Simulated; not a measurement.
# Tm3Hg3, PBE: a self-consistent calculation at fixed positions

Program: an electronic-structure code (development build), plane waves with its own PAW datasets. The cell is a slab in vacuum. It was generated, and needn't be a real material.

## Input

Lengths are in Å, energies in eV and positions fractional. Keys for the starting density, mixing and convergence are left out.

```yaml
crystal:
  lattice:
    - [3.510709, 0.0, 0.0]
    - [-5.2e-05, 3.506873, 0.0]
    - [0.0, 0.0, 19.092354]
  atoms:
    - { symbol: Tm, position: [0.503742, 0.42927, 0.037664] }
    - { symbol: Tm, position: [0.503213, 0.471546, 0.222699] }
    - { symbol: Tm, position: [0.514173, 0.533818, 0.420501] }
    - { symbol: Hg, position: [0.991299, 0.989126, 0.128475] }
    - { symbol: Hg, position: [0.042822, 0.073105, 0.308992] }
    - { symbol: Hg, position: [0.975778, 0.943067, 0.518798] }
kpoints:
  mp_grid: { grid: [5, 5, 1], shift: [0.0, 0.5, 0.0] }
magnetization:
  spin_polarized: false
scf:
  occupations: { method: fermi_dirac }
  lower_state_search: "off"
hamiltonian:
  pseudopotentials: { kind: paw }
  xc: pbe
basis:
  ecutwfc: 420
```

## Result

- Free energy: -80175.6685 eV per cell, -13362.6114 eV per atom (its zero depends on the PAW datasets)
- Energy extrapolated to zero smearing: -80175.1268 eV per cell
- Valence electrons: 129
- k-points at the start of the run: 13
- Spin: not polarised

Electrons near each atom are the smooth valence density's integral over a sphere (radii in Å: Tm 1.40, Hg 1.40). The spheres may overlap, only waves up to 11 Å⁻¹ are summed, and the values aren't ionic charges.

| Atom | Electrons |
|---|---|
| Tm 1 | 20.93 |
| Tm 2 | 21.05 |
| Tm 3 | 20.92 |
| Hg 4 | 18.82 |
| Hg 5 | 18.79 |
| Hg 6 | 18.57 |

Long-wave Fourier components of the smooth valence density, as the integral over the cell of the density times exp(-iG·r), in electrons:

| h k l | d, Å | Re | Im |
|---|---|---|---|
| 0 0 1 | 19.092 | -7.10 | -68.9 |
| 0 0 2 | 9.546 | 14.3 | -9.60 |
| 0 0 3 | 6.364 | -10.2 | -13.9 |
| 0 0 4 | 4.773 | 17.8 | -8.37 |
| 0 0 5 | 3.818 | -1.42 | -15.1 |
| 1 0 0 | 3.511 | -9.77 | 1.43 |
| 0 1 0 | 3.507 | -9.23 | -7.14 |
| 1 0 1 | 3.453 | -15.3 | 6.81 |
| 1 0 -1 | 3.453 | -11.3 | -9.03 |
| 0 1 1 | 3.449 | -19.6 | -4.76 |
| 0 1 -1 | 3.449 | -2.24 | -20.6 |
| 1 0 2 | 3.295 | -2.55 | -2.98 |
| 1 0 -2 | 3.295 | -7.93 | 13.9 |
| 0 1 2 | 3.292 | -5.08 | -2.11 |

This state isn't known to be the ground state. Spin polarisation was switched off, and a magnetic state may lie much lower.
